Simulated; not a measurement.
# KF, a composed functional: a self-consistent calculation at fixed positions

Program: an electronic-structure code (development build), plane waves with its own PAW datasets. The cell is a known structure type with other elements put in, at an estimated volume, with no exact symmetry. It was generated, and needn't be a real material.

## Input

Lengths are in Å, energies in eV and positions fractional. Keys for the starting density, mixing and convergence are left out.

```yaml
crystal:
  lattice:
    - [0.01009956, 2.64913619, 2.74606113]
    - [2.73265278, -0.01037187, 2.76653256]
    - [2.74447531, 2.68143015, -0.0221944]
  atoms:
    - { symbol: K, position: [0.998738, 0.015478, 0.966133] }
    - { symbol: F, position: [0.507475, 0.475761, 0.536141] }
kpoints:
  mp_grid: { grid: [6, 6, 6], shift: [0.5, 0.5, 0.5] }
magnetization:
  spin_polarized: false
scf:
  occupations: { method: fermi_dirac }
  lower_state_search: "off"
hamiltonian:
  pseudopotentials: { kind: paw }
  xc: { exchange: { rpbe: 0.3, b88: 0.7 }, correlation: pbesol }
basis:
  ecutwfc: 420
```

## Result

- Free energy: -2359.5783 eV per cell, -1179.7892 eV per atom (its zero depends on the PAW datasets)
- Energy extrapolated to zero smearing: -2359.5783 eV per cell
- Valence electrons: 16
- k-points at the start of the run: 108
- Spin: not polarised

Electrons near each atom are the smooth valence density's integral over a sphere (radii in Å: K 1.40, F 0.96). The spheres may overlap, only waves up to 11 Å⁻¹ are summed, and the values aren't ionic charges.

| Atom | Electrons |
|---|---|
| K 1 | 7.87 |
| F 2 | 6.69 |

Long-wave Fourier components of the smooth valence density, as its integral over the cell times exp(-iG·r), in electrons:

| h k l | d, Å | Re | Im |
|---|---|---|---|
| 0 0 1 | 3.170 | -0.41 | 2.42 |
| 0 1 0 | 3.151 | -0.40 | -1.38 |
| 1 1 1 | 3.135 | -0.45 | 1.34 |
| 1 0 0 | 3.120 | -0.45 | 0.31 |
| 1 1 0 | 2.767 | 10.0 | 0.14 |
| 0 1 1 | 2.733 | 9.90 | 0.14 |
| 1 0 1 | 2.670 | 9.44 | -0.43 |
| 1 0 -1 | 1.945 | 6.51 | 0.13 |
| 1 2 1 | 1.944 | 6.62 | 0.19 |
| 0 1 -1 | 1.937 | 6.18 | 0.58 |
| 1 1 2 | 1.918 | 6.11 | -0.41 |
| 2 1 1 | 1.907 | 6.35 | -0.29 |
| 1 -1 0 | 1.902 | 6.31 | -0.47 |
| 1 1 -1 | 1.670 | -1.09 | -1.59 |

This state isn't known to be the ground state.
